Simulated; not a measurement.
# U2Sc2S6, r2SCAN: a self-consistent calculation at fixed positions

Program: an electronic-structure code (development build), plane waves with its own PAW datasets. The cell matches entry 4342135 of the Crystallography Open Database, at 1.011 times its volume per atom.

## Input

Lengths are in Å, energies in eV and positions fractional. Keys for the starting density, mixing and convergence are left out.

```yaml
crystal:
  lattice:
    - [3.763464, 0.0, 0.0]
    - [1.881732, -6.07674, 0.0]
    - [0.0, 0.0, -9.21296]
  atoms:
    - { symbol: U, position: [0.7484, 0.5032, 0.75] }
    - { symbol: U, position: [0.2516, 0.4968, 0.25] }
    - { symbol: Sc, position: [0.0, 0.0, 0.0] }
    - { symbol: Sc, position: [0.0, 0.0, 0.5] }
    - { symbol: S, position: [0.35889, 0.28222, 0.9397] }
    - { symbol: S, position: [0.64111, 0.71778, 0.4397] }
    - { symbol: S, position: [0.64111, 0.71778, 0.0603] }
    - { symbol: S, position: [0.35889, 0.28222, 0.5603] }
    - { symbol: S, position: [0.08026, 0.83948, 0.75] }
    - { symbol: S, position: [0.91974, 0.16052, 0.25] }
kpoints:
  mp_grid: { grid: [5, 3, 2], shift: [0.0, 0.0, 0.0] }
magnetization:
  spin_polarized: false
scf:
  occupations: { method: fermi_dirac }
  lower_state_search: standard
hamiltonian:
  pseudopotentials: { kind: paw }
  xc: r2scan
basis:
  ecutwfc: 500
```

## Result

- Free energy: -37932.4987 eV per cell, -3793.2499 eV per atom (its zero depends on the PAW datasets)
- Energy extrapolated to zero smearing: -37932.2180 eV per cell
- Valence electrons: 86
- k-points at the start of the run: 16
- Spin: not polarised

Electrons near each atom are the smooth valence density's integral over a sphere (radii in Å: U 1.40, Sc 1.40, S 1.32). The spheres may overlap, only waves up to 11 Å⁻¹ are summed, and the values aren't ionic charges.

| Atom | Electrons |
|---|---|
| U 1 | 10.78 |
| U 2 | 10.78 |
| Sc 3 | 9.60 |
| Sc 4 | 9.60 |
| S 5 | 5.44 |
| S 6 | 5.44 |
| S 7 | 5.44 |
| S 8 | 5.44 |
| S 9 | 5.52 |
| S 10 | 5.52 |

Long-wave Fourier components of the smooth valence density, as the integral over the cell of the density times exp(-iG·r), in electrons:

| h k l | d, Å | Re | Im |
|---|---|---|---|
| 0 1 0 | 6.077 | -1.69 | 0.00 |
| 0 1 1 | 5.073 | -1.51 | 0.00 |
| 0 1 -1 | 5.073 | 1.51 | 0.00 |
| 0 0 2 | 4.606 | 2.36 | 0.00 |
| 0 1 2 | 3.671 | 23.2 | 0.00 |
| 0 1 -2 | 3.671 | 23.2 | 0.00 |
| 1 0 0 | 3.595 | 11.4 | 0.00 |
| 1 1 0 | 3.595 | 11.4 | 0.00 |
| 1 0 1 | 3.349 | -6.02 | 0.00 |
| 1 0 -1 | 3.349 | 6.02 | 0.00 |
| 1 1 1 | 3.349 | 6.02 | 0.00 |
| 1 1 -1 | 3.349 | -6.02 | 0.00 |
| 0 2 0 | 3.038 | 11.5 | 0.00 |
| 0 2 1 | 2.885 | -5.54 | 0.00 |

This state isn't known to be the ground state.
